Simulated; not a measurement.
# Li2Nb2F4, PBE: a self-consistent calculation at fixed positions

Program: an electronic-structure code (development build), plane waves with its own PAW datasets. The cell is a known structure type with other elements put in, then strained and with its atoms displaced. It was generated, and needn't be a real material.

## Input

Lengths are in Å, energies in eV and positions fractional. Keys for the starting density, mixing and convergence are left out.

```yaml
crystal:
  lattice:
    - [1.564656, 2.626219, -0.029329]
    - [-1.518524, 2.599584, 0.074269]
    - [-0.370944, 0.092903, 10.776571]
  atoms:
    - { symbol: Li, position: [0.992367, 0.005337, 0.003306] }
    - { symbol: Li, position: [0.955051, 0.05829, 0.504183] }
    - { symbol: Nb, position: [0.360636, 0.261958, 0.746265], spin: 1, spin_axis: [0.19971, 0.39503, 0.8967] }
    - { symbol: Nb, position: [0.615874, 0.668865, 0.262377], spin: 1, spin_axis: [0.25763, 0.37352, -0.89113] }
    - { symbol: F, position: [0.284572, 0.348325, 0.119026] }
    - { symbol: F, position: [0.636026, 0.680403, 0.621676] }
    - { symbol: F, position: [0.338171, 0.299458, 0.37823] }
    - { symbol: F, position: [0.591041, 0.76627, 0.869723] }
kpoints:
  mp_grid: { grid: [7, 7, 2], shift: [0.5, 0.0, 0.5] }
magnetization:
  noncollinear: true
  spin_orbit: false
scf:
  occupations: { method: fermi_dirac, width: 0.1166 }
hamiltonian:
  pseudopotentials: { kind: paw }
  xc: pbe
basis:
  ecutwfc: 420
```

## Result

- Free energy: -12745.6214 eV per cell, -1593.2027 eV per atom (its zero depends on the PAW datasets)
- Energy extrapolated to zero smearing: -12745.4851 eV per cell
- Valence electrons: 60
- k-points at the start of the run: 49
- Spin: spinor wavefunctions
- Total spin moment of the cell: about (0.0, 0.0, -0.1) μB

Electrons near each atom are the smooth valence density's integral over a sphere (radii in Å: Li 1.40, Nb 1.40, F 0.96). The spheres may overlap, only waves up to 11 Å⁻¹ are summed, and the values aren't ionic charges. The spin moments are the program's own, under a smooth weight round each atom that overlaps its neighbours', so an atom can show some of a neighbour's spin and they needn't add up to the total.

| Atom | Electrons | Spin moment (x, y, z), μB |
|---|---|---|
| Li 1 | 2.90 | 0.00, 0.00, 0.00 |
| Li 2 | 3.00 | 0.00, 0.00, 0.00 |
| Nb 3 | 12.02 | 0.00, 0.00, 0.00 |
| Nb 4 | 11.58 | 0.00, -0.01, -0.03 |
| F 5 | 6.73 | 0.00, 0.00, -0.01 |
| F 6 | 6.78 | 0.00, 0.00, 0.00 |
| F 7 | 6.79 | 0.00, 0.00, -0.01 |
| F 8 | 6.86 | 0.00, 0.00, 0.00 |

Long-wave Fourier components of the smooth valence density, as its integral over the cell times exp(-iG·r), in electrons:

| h k l | d, Å | Re | Im |
|---|---|---|---|
| 0 0 1 | 10.757 | -1.42 | 0.38 |
| 0 0 2 | 5.378 | -15.3 | 0.90 |
| 0 0 3 | 3.586 | 2.04 | -1.09 |
| 0 0 4 | 2.689 | -4.68 | -3.11 |
| 1 0 0 | 2.673 | -15.9 | -2.67 |
| 0 1 0 | 2.631 | -5.71 | -0.83 |
| 1 0 -1 | 2.625 | 3.66 | 0.14 |
| 1 1 0 | 2.612 | -13.4 | -2.71 |
| 0 1 1 | 2.596 | -0.75 | 5.18 |
| 1 0 1 | 2.564 | -1.55 | -4.15 |
| 1 1 1 | 2.549 | 1.05 | -0.85 |
| 1 1 -1 | 2.528 | -2.29 | 3.06 |
| 0 1 -1 | 2.516 | 3.18 | -3.36 |
| 1 0 -2 | 2.443 | 10.5 | 3.48 |

This state isn't known to be the ground state.
